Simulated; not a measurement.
# V2P2, PBE +U with spin-orbit coupling: a self-consistent calculation at fixed positions

Program: an electronic-structure code (development build), plane waves with its own PAW datasets. The cell is strained, with displaced atoms. It was generated, and needn't be a real material.

## Input

Lengths are in Å, energies in eV and positions fractional. Keys for the starting density, mixing and convergence are left out.

```yaml
crystal:
  lattice:
    - [1.661164, 2.818154, 0.002312]
    - [-1.591688, 2.778042, -0.017573]
    - [0.038894, -0.017234, 6.327948]
  atoms:
    - { symbol: V, position: [0.046216, 0.92492, 0.997805], spin: 2, spin_axis: [0.93656, 0.32531, -0.13048] }
    - { symbol: V, position: [0.001492, 0.043043, 0.518181], spin: 2, spin_axis: [0.93656, 0.32531, -0.13048] }
    - { symbol: P, position: [0.366241, 0.297119, 0.245372] }
    - { symbol: P, position: [0.71343, 0.611172, 0.730486] }
kpoints:
  mp_grid: { grid: [6, 6, 3], shift: [0.0, 0.0, 0.0] }
magnetization:
  noncollinear: true
  spin_orbit: true
scf:
  occupations: { method: fermi_dirac }
hamiltonian:
  pseudopotentials: { kind: paw_fr }
  xc: pbe
  hubbard:
    sites: [{ species: V, l: d, u_eff: 6.28 }]
    projectors: all-electron-ortho-atomic
basis:
  ecutwfc: 420
```

## Result

- Free energy: -7328.0354 eV per cell, -1832.0089 eV per atom (its zero depends on the PAW datasets)
- Energy extrapolated to zero smearing: -7328.0262 eV per cell
- Valence electrons: 36
- k-points at the start of the run: 108
- Spin: spinor wavefunctions
- Total spin moment of the cell: about (4.0, 1.4, -0.6) μB

Electrons near each atom are the smooth valence density's integral over a sphere (radii in Å: V 1.40, P 1.39). The spheres may overlap, only waves up to 11 Å⁻¹ are summed, and the values aren't ionic charges. The spin moments are the program's own, under a smooth weight round each atom that overlaps its neighbours', so an atom can show some of a neighbour's spin and they needn't add up to the total.

| Atom | Electrons | Spin moment (x, y, z), μB |
|---|---|---|
| V 1 | 12.34 | 2.04, 0.71, -0.28 |
| V 2 | 12.65 | 1.85, 0.64, -0.25 |
| P 3 | 4.86 | -0.21, -0.07, 0.03 |
| P 4 | 5.22 | -0.12, -0.04, 0.02 |

Eigenvalues of the Hubbard occupation matrices (spin and orbital together):

- V 1 3d: 0.04 0.04 0.07 0.17 0.18 0.18 0.60 0.63 0.94 0.95
- V 2 3d: 0.04 0.07 0.10 0.19 0.20 0.26 0.57 0.61 0.91 0.94

Long-wave Fourier components of the smooth valence density, as the integral over the cell of the density times exp(-iG·r), in electrons:

| h k l | d, Å | Re | Im |
|---|---|---|---|
| 0 0 1 | 6.327 | -0.31 | 1.46 |
| 0 0 2 | 3.164 | 13.1 | -2.43 |
| 1 0 0 | 2.842 | 14.3 | -1.96 |
| 1 1 0 | 2.797 | 13.9 | -0.86 |
| 0 1 0 | 2.782 | 13.0 | 0.99 |
| 1 0 1 | 2.600 | -2.43 | -0.76 |
| 1 0 -1 | 2.585 | 1.84 | -3.78 |
| 1 1 -1 | 2.564 | -2.09 | 2.57 |
| 0 1 -1 | 2.559 | 1.34 | 4.88 |
| 1 1 1 | 2.553 | 2.56 | 4.56 |
| 0 1 1 | 2.534 | -2.03 | 5.49 |
| 1 0 2 | 2.123 | 12.5 | -3.16 |
| 0 0 3 | 2.109 | 0.53 | 2.36 |
| 1 0 -2 | 2.106 | 12.1 | -0.71 |

This state isn't known to be the ground state.
